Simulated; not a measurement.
# YP, r2SCAN0: a self-consistent calculation at fixed positions

Program: an electronic-structure code (development build), plane waves with its own PAW datasets. The cell is a known structure type with other elements put in, then strained and with its atoms displaced. It was generated, and needn't be a real material.

## Input

Lengths are in Å, energies in eV and positions fractional. Keys for the starting density, mixing and convergence are left out.

```yaml
crystal:
  lattice:
    - [-0.063656, 2.927988, 2.847199]
    - [2.79893, -0.030876, 2.814419]
    - [2.80012, 2.896397, -0.032065]
  atoms:
    - { symbol: "Y", position: [0.482043, 0.530018, 0.467361] }
    - { symbol: P, position: [0.033276, 0.981267, 0.986905] }
kpoints:
  mp_grid: { grid: [3, 4, 4], shift: [0, 0, 0] }
magnetization:
  spin_polarized: false
scf:
  occupations: { method: fermi_dirac, width: 0.0709 }
hamiltonian:
  pseudopotentials: { kind: paw }
  xc: r2scan0
basis:
  ecutwfc: 500
```

## Result

The hybrid ran on the mesh above. Its free energy and density were then corrected to a 5×5×5 mesh, by adding the change that an r2SCAN run showed between the two meshes.

- Free energy: -4622.0338 eV per cell, -2311.0169 eV per atom (its zero depends on the PAW datasets)
- Valence electrons: 16
- k-points at the start of the run: 26
- Spin: not polarised

Electrons near each atom are the smooth valence density's integral over a sphere (radii in Å: Y 1.40, P 1.39). The spheres may overlap, only waves up to 11 Å⁻¹ are summed, and the values aren't ionic charges.

| Atom | Electrons |
|---|---|
| Y 1 | 8.78 |
| P 2 | 4.68 |

Long-wave Fourier components of the smooth valence density, as its integral over the cell times exp(-iG·r), in electrons:

| h k l | d, Å | Re | Im |
|---|---|---|---|
| 1 0 0 | 3.361 | -3.51 | -1.18 |
| 0 0 1 | 3.313 | -3.37 | -0.99 |
| 0 1 0 | 3.309 | -3.39 | 1.38 |
| 1 1 1 | 3.262 | -3.42 | -0.76 |
| 1 0 1 | 2.927 | 6.55 | 1.32 |
| 1 1 0 | 2.846 | 6.50 | -0.52 |
| 0 1 1 | 2.830 | 6.41 | 0.42 |
| 1 -1 0 | 2.057 | 3.18 | 0.77 |
| 0 1 -1 | 2.041 | 3.05 | -1.12 |
| 2 1 1 | 2.041 | 3.18 | 0.64 |
| 1 0 -1 | 2.030 | 3.19 | -0.36 |
| 1 1 2 | 2.013 | 2.99 | 0.97 |
| 1 2 1 | 1.984 | 3.01 | -0.14 |
| 2 0 1 | 1.770 | -2.04 | -0.90 |

This state isn't known to be the ground state.
